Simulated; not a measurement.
# ClBi2O4Yb, r2SCAN +U: a self-consistent calculation at fixed positions

Program: an electronic-structure code (development build), plane waves with its own PAW datasets. The cell is strained, with displaced atoms. It was generated, and needn't be a real material.

## Input

Lengths are in Å, energies in eV and positions fractional. Keys for the starting density, mixing and convergence are left out.

```yaml
crystal:
  lattice:
    - [3.763546, 0.047756, 0.053626]
    - [0.047756, 3.82749, -0.004561]
    - [0.124091, -0.010553, 8.497843]
  atoms:
    - { symbol: Cl, position: [0.999776, 0.991112, 0.506664] }
    - { symbol: Bi, position: [0.491985, 0.500138, 0.718689] }
    - { symbol: Bi, position: [0.49747, 0.490873, 0.282775] }
    - { symbol: O, position: [0.512251, 0.007398, 0.845924] }
    - { symbol: O, position: [0.001241, 0.499656, 0.848347] }
    - { symbol: O, position: [0.508872, 0.99678, 0.148159] }
    - { symbol: O, position: [0.005334, 0.495188, 0.147485] }
    - { symbol: Yb, position: [0.014434, 0.993732, 0.994559] }
kpoints:
  mp_grid: { grid: [5, 5, 2], shift: [0.5, 0.5, 0.5] }
magnetization:
  spin_polarized: false
scf:
  occupations: { method: gaussian, width: 0.0583 }
hamiltonian:
  pseudopotentials: { kind: paw }
  xc: r2scan
  hubbard:
    projectors: all-electron-ortho-atomic
    sites: [{ species: Yb, l: f, u: 7.33, j: 0.98 }]
basis:
  ecutwfc: 500
```

## Result

- Free energy: -41989.5569 eV per cell, -5248.6946 eV per atom (its zero depends on the PAW datasets)
- Energy extrapolated to zero smearing: -41989.5521 eV per cell
- Valence electrons: 85
- k-points at the start of the run: 25
- Spin: not polarised

Electrons near each atom are the smooth valence density's integral over a sphere (radii in Å: Cl 1.28, Bi 1.40, O 0.95, Yb 1.40). The spheres may overlap, only waves up to 11 Å⁻¹ are summed, and the values aren't ionic charges.

| Atom | Electrons |
|---|---|
| Cl 1 | 6.24 |
| Bi 2 | 12.82 |
| Bi 3 | 12.76 |
| O 4 | 5.78 |
| O 5 | 5.78 |
| O 6 | 5.74 |
| O 7 | 5.75 |
| Yb 8 | 22.26 |

Eigenvalues of the Hubbard occupation matrices (for one spin):

- Yb 8 4f: 0.66 1.00 1.00 1.00 1.00 1.00 1.00

Long-wave Fourier components of the smooth valence density, as its integral over the cell times exp(-iG·r), in electrons:

| h k l | d, Å | Re | Im |
|---|---|---|---|
| 0 0 1 | 8.495 | 24.3 | 1.28 |
| 0 0 2 | 4.248 | -1.41 | 0.84 |
| 0 1 0 | 3.827 | 3.89 | 0.15 |
| 1 0 0 | 3.761 | 3.88 | -1.82 |
| 0 1 -1 | 3.493 | 17.6 | -0.38 |
| 0 1 1 | 3.485 | 16.8 | 1.17 |
| 1 0 1 | 3.477 | 17.4 | -0.50 |
| 1 0 -1 | 3.403 | 17.0 | -1.97 |
| 1 0 2 | 2.857 | 32.7 | -0.40 |
| 0 1 -2 | 2.847 | 32.2 | 0.61 |
| 0 1 2 | 2.839 | 32.8 | 1.92 |
| 0 0 3 | 2.832 | 4.40 | 1.12 |
| 1 0 -2 | 2.776 | 32.2 | -1.85 |
| 1 1 0 | 2.717 | 15.5 | 0.95 |

This state isn't known to be the ground state.
